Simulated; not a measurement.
# Sc2Ce2Rh2, RPBE: a self-consistent calculation at fixed positions

Program: an electronic-structure code (development build), plane waves with its own PAW datasets. The cell is a known structure type with other elements put in, then strained and with its atoms displaced. It was generated, and needn't be a real material.

## Input

Lengths are in Å, energies in eV and positions fractional. Keys for the starting density, mixing and convergence are left out.

```yaml
crystal:
  lattice:
    - [0.046303, 4.271115, -0.0157]
    - [4.230269, 0.046303, 0.024431]
    - [2.093406, 2.187549, -7.702534]
  atoms:
    - { symbol: Sc, position: [0.476899, 0.018551, 0.990496] }
    - { symbol: Sc, position: [0.021243, 0.593876, 0.999058] }
    - { symbol: Ce, position: [0.340052, 0.372932, 0.337622] }
    - { symbol: Ce, position: [0.612112, 0.658199, 0.674331] }
    - { symbol: Rh, position: [0.079058, 0.126853, 0.779845] }
    - { symbol: Rh, position: [0.885865, 0.878545, 0.243163] }
kpoints:
  mp_grid: { grid: [5, 5, 3], shift: [0.0, 0.0, 0.0] }
magnetization:
  spin_polarized: false
scf:
  occupations: { method: fermi_dirac }
  lower_state_search: "off"
hamiltonian:
  pseudopotentials: { kind: paw }
  xc: rpbe
basis:
  ecutwfc: 420
```

## Result

- Free energy: -30274.0343 eV per cell, -5045.6724 eV per atom (its zero depends on the PAW datasets)
- Energy extrapolated to zero smearing: -30273.7561 eV per cell
- Valence electrons: 80
- k-points at the start of the run: 38
- Spin: not polarised

Electrons near each atom are the smooth valence density's integral over a sphere (radii in Å: Sc 1.40, Ce 1.40, Rh 1.40). The spheres may overlap, only waves up to 11 Å⁻¹ are summed, and the values aren't ionic charges.

| Atom | Electrons |
|---|---|
| Sc 1 | 9.80 |
| Sc 2 | 9.90 |
| Ce 3 | 9.33 |
| Ce 4 | 9.36 |
| Rh 5 | 16.37 |
| Rh 6 | 16.28 |

Long-wave Fourier components of the smooth valence density, as its integral over the cell times exp(-iG·r), in electrons:

| h k l | d, Å | Re | Im |
|---|---|---|---|
| 0 0 1 | 7.706 | 13.6 | 0.77 |
| 1 0 1 | 4.123 | 12.9 | -2.53 |
| 1 0 0 | 4.107 | 12.6 | -1.19 |
| 0 1 0 | 4.091 | 11.4 | 4.09 |
| 0 1 1 | 4.066 | 16.6 | 2.82 |
| 0 0 2 | 3.853 | -16.2 | 5.14 |
| 1 0 2 | 3.296 | -4.87 | -1.29 |
| 0 1 -1 | 3.284 | -2.85 | 1.18 |
| 1 0 -1 | 3.272 | -0.69 | -1.57 |
| 0 1 2 | 3.247 | -0.80 | 3.85 |
| 1 1 1 | 3.038 | 19.3 | 4.27 |
| 1 -1 0 | 2.973 | 17.8 | 0.40 |
| 1 1 0 | 2.829 | -8.17 | 4.05 |
| 1 1 2 | 2.824 | -15.5 | 3.08 |

This state isn't known to be the ground state.
